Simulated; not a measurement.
# Cl6Cs2Ag2, r2SCAN: a self-consistent calculation at fixed positions

Program: an electronic-structure code (development build), plane waves with its own PAW datasets. The cell matches entry 1509779 of the Crystallography Open Database, at 0.988 times its volume per atom.

## Input

Lengths are in Å, energies in eV and positions fractional. Keys for the starting density, mixing and convergence are left out.

```yaml
crystal:
  lattice:
    - [0.0, 7.192781, 0.0]
    - [7.192781, 0.0, 0.0]
    - [3.59639, 3.59639, -5.38988]
  atoms:
    - { symbol: Cl, position: [0.2164, 0.2164, 0.0] }
    - { symbol: Cl, position: [0.2164, 0.7836, 0.0] }
    - { symbol: Cl, position: [0.7836, 0.7836, 0.0] }
    - { symbol: Cl, position: [0.7836, 0.2164, 0.0] }
    - { symbol: Cs, position: [0.75, 0.25, 0.5] }
    - { symbol: Cs, position: [0.25, 0.75, 0.5] }
    - { symbol: Ag, position: [0.5, 0.5, 0.0] }
    - { symbol: Ag, position: [0.0, 0.0, 0.0] }
    - { symbol: Cl, position: [0.2904, 0.2904, 0.4192] }
    - { symbol: Cl, position: [0.7096, 0.7096, 0.5808] }
kpoints:
  mp_grid: { grid: [3, 3, 4], shift: [0.5, 0.5, 0.5] }
magnetization:
  spin_polarized: false
scf:
  occupations: { method: fermi_dirac, width: 0.1472 }
  lower_state_search: "off"
hamiltonian:
  pseudopotentials: { kind: paw }
  xc: r2scan
basis:
  ecutwfc: 500
```

## Result

- Free energy: -33093.3505 eV per cell, -3309.3351 eV per atom (its zero depends on the PAW datasets)
- Energy extrapolated to zero smearing: -33093.3371 eV per cell
- Valence electrons: 98
- k-points at the start of the run: 12
- Spin: not polarised

Electrons near each atom are the smooth valence density's integral over a sphere (radii in Å: Cl 1.28, Cs 1.40, Ag 1.40). The spheres may overlap, only waves up to 11 Å⁻¹ are summed, and the values aren't ionic charges.

| Atom | Electrons |
|---|---|
| Cl 1 | 6.31 |
| Cl 2 | 6.31 |
| Cl 3 | 6.31 |
| Cl 4 | 6.31 |
| Cs 5 | 6.68 |
| Cs 6 | 6.68 |
| Ag 7 | 18.16 |
| Ag 8 | 18.62 |
| Cl 9 | 6.30 |
| Cl 10 | 6.30 |

Long-wave Fourier components of the smooth valence density, as its integral over the cell times exp(-iG·r), in electrons:

| h k l | d, Å | Re | Im |
|---|---|---|---|
| 0 1 0 | 5.983 | 1.89 | 0.00 |
| 0 1 1 | 5.983 | 1.89 | 0.00 |
| 1 0 0 | 5.983 | 1.89 | 0.00 |
| 1 0 1 | 5.983 | 1.89 | 0.00 |
| 0 0 1 | 5.390 | 33.3 | 0.00 |
| 1 -1 0 | 5.086 | 32.6 | 0.00 |
| 1 1 1 | 5.086 | 32.6 | 0.00 |
| 1 1 0 | 3.699 | 29.7 | 0.00 |
| 1 1 2 | 3.699 | 29.7 | 0.00 |
| 1 -1 1 | 3.699 | 29.7 | 0.00 |
| 1 -1 -1 | 3.699 | 29.7 | 0.00 |
| 0 2 1 | 3.596 | 29.0 | 0.00 |
| 2 0 1 | 3.596 | 29.0 | 0.00 |
| 0 1 2 | 3.215 | 8.51 | 0.00 |

This state isn't known to be the ground state.
